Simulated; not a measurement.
# S4Pb4Mg2, PBE: a self-consistent calculation at fixed positions

Program: an electronic-structure code (development build), plane waves with its own PAW datasets. The cell is a known structure type with other elements put in, then strained and with its atoms displaced. It was generated, and needn't be a real material.

## Input

Lengths are in Å, energies in eV and positions fractional. Keys for the starting density, mixing and convergence are left out.

```yaml
crystal:
  lattice:
    - [6.991606, -0.284847, -0.043131]
    - [-0.284847, 7.980965, 0.05187]
    - [-0.025403, 0.03055, 4.350282]
  atoms:
    - { symbol: S, position: [0.170921, 0.708625, 0.526923] }
    - { symbol: S, position: [0.317271, 0.185392, 0.485916] }
    - { symbol: S, position: [0.833877, 0.327011, 0.464234] }
    - { symbol: S, position: [0.70227, 0.83309, 0.520979] }
    - { symbol: Pb, position: [0.384476, 0.864334, 0.989515] }
    - { symbol: Pb, position: [0.107384, 0.389539, 0.989955] }
    - { symbol: Pb, position: [0.612077, 0.134046, 0.002454] }
    - { symbol: Pb, position: [0.898104, 0.610867, 0.958377] }
    - { symbol: Mg, position: [0.023911, 0.001361, 0.967633] }
    - { symbol: Mg, position: [0.507346, 0.499543, 0.024511] }
kpoints:
  mp_grid: { grid: [3, 3, 4], shift: [0.0, 0.0, 0.0] }
magnetization:
  spin_polarized: false
scf:
  occupations: { method: fermi_dirac, width: 0.0256 }
  lower_state_search: "off"
hamiltonian:
  pseudopotentials: { kind: paw }
  xc: pbe
basis:
  ecutwfc: 420
```

## Result

- Free energy: -55078.7912 eV per cell, -5507.8791 eV per atom (its zero depends on the PAW datasets)
- Energy extrapolated to zero smearing: -55078.7898 eV per cell
- Valence electrons: 100
- k-points at the start of the run: 19
- Spin: not polarised

Electrons near each atom are the smooth valence density's integral over a sphere (radii in Å: S 1.32, Pb 1.40, Mg 1.40). The spheres may overlap, only waves up to 11 Å⁻¹ are summed, and the values aren't ionic charges.

| Atom | Electrons |
|---|---|
| S 1 | 5.21 |
| S 2 | 5.12 |
| S 3 | 5.19 |
| S 4 | 5.11 |
| Pb 5 | 12.09 |
| Pb 6 | 12.20 |
| Pb 7 | 12.04 |
| Pb 8 | 12.21 |
| Mg 9 | 8.73 |
| Mg 10 | 8.80 |

Long-wave Fourier components of the smooth valence density, as its integral over the cell times exp(-iG·r), in electrons:

| h k l | d, Å | Re | Im |
|---|---|---|---|
| 0 1 0 | 7.962 | -1.71 | 0.16 |
| 1 0 0 | 6.977 | 2.20 | -1.32 |
| 1 -1 0 | 5.457 | -12.8 | -2.60 |
| 1 1 0 | 5.060 | -8.37 | -0.99 |
| 0 0 1 | 4.350 | 39.2 | 4.06 |
| 0 2 0 | 3.981 | 6.72 | 1.64 |
| 0 1 1 | 3.838 | -6.25 | 0.79 |
| 0 1 -1 | 3.797 | 1.23 | -1.44 |
| 1 0 -1 | 3.710 | -0.91 | -5.94 |
| 1 0 1 | 3.673 | -0.47 | 3.11 |
| 1 -2 0 | 3.577 | -9.71 | 0.17 |
| 2 0 0 | 3.488 | 12.8 | -2.29 |
| 1 -1 -1 | 3.431 | -5.17 | -0.12 |
| 1 -1 1 | 3.373 | -2.48 | -0.93 |

This state isn't known to be the ground state.
